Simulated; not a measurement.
# BiCm, r2SCAN: a self-consistent calculation at fixed positions

Program: an electronic-structure code (development build), plane waves with its own PAW datasets. The cell matches entry 1527406 of the Crystallography Open Database, at 0.983 times its volume per atom.

## Input

Lengths are in Å, energies in eV and positions fractional. Keys for the starting density, mixing and convergence are left out.

```yaml
crystal:
  lattice:
    - [0.0, 3.145701, 3.145701]
    - [3.145701, 0.0, 3.145701]
    - [3.145701, 3.145701, 0.0]
  atoms:
    - { symbol: Bi, position: [0.0, 0.0, 0.0] }
    - { symbol: Cm, position: [0.5, 0.5, 0.5] }
kpoints:
  mp_grid: { grid: [5, 5, 5], shift: [0.0, 0.0, 0.0] }
magnetization:
  spin_polarized: false
scf:
  occupations: { method: cold, width: 0.0682 }
hamiltonian:
  pseudopotentials: { kind: paw }
  xc: r2scan
basis:
  ecutwfc: 500
```

## Result

- Free energy: -28606.6419 eV per cell, -14303.3210 eV per atom (its zero depends on the PAW datasets)
- Energy extrapolated to zero smearing: -28606.6425 eV per cell
- Valence electrons: 33
- k-points at the start of the run: 63 (the crystal's symmetry wasn't imposed)
- Spin: not polarised

Electrons near each atom are the smooth valence density's integral over a sphere (radii in Å: Bi 1.40, Cm 1.40). The spheres may overlap, only waves up to 11 Å⁻¹ are summed, and the values aren't ionic charges.

| Atom | Electrons |
|---|---|
| Bi 1 | 13.12 |
| Cm 2 | 15.46 |

Long-wave Fourier components of the smooth valence density, as its integral over the cell times exp(-iG·r), in electrons:

| h k l | d, Å | Re | Im |
|---|---|---|---|
| 0 0 1 | 3.632 | -1.82 | 0.00 |
| 0 1 0 | 3.632 | -1.82 | 0.00 |
| 1 0 0 | 3.632 | -1.82 | 0.00 |
| 1 1 1 | 3.632 | -1.86 | 0.00 |
| 0 1 1 | 3.146 | 18.4 | 0.00 |
| 1 0 1 | 3.146 | 18.4 | 0.00 |
| 1 1 0 | 3.146 | 18.4 | 0.00 |
| 0 1 -1 | 2.224 | 11.8 | 0.00 |
| 1 0 -1 | 2.224 | 11.8 | 0.00 |
| 1 1 2 | 2.224 | 11.8 | 0.00 |
| 1 2 1 | 2.224 | 11.8 | 0.00 |
| 1 -1 0 | 2.224 | 11.8 | 0.00 |
| 2 1 1 | 2.224 | 11.8 | 0.00 |
| 0 1 2 | 1.897 | -1.16 | 0.00 |

This state isn't known to be the ground state.
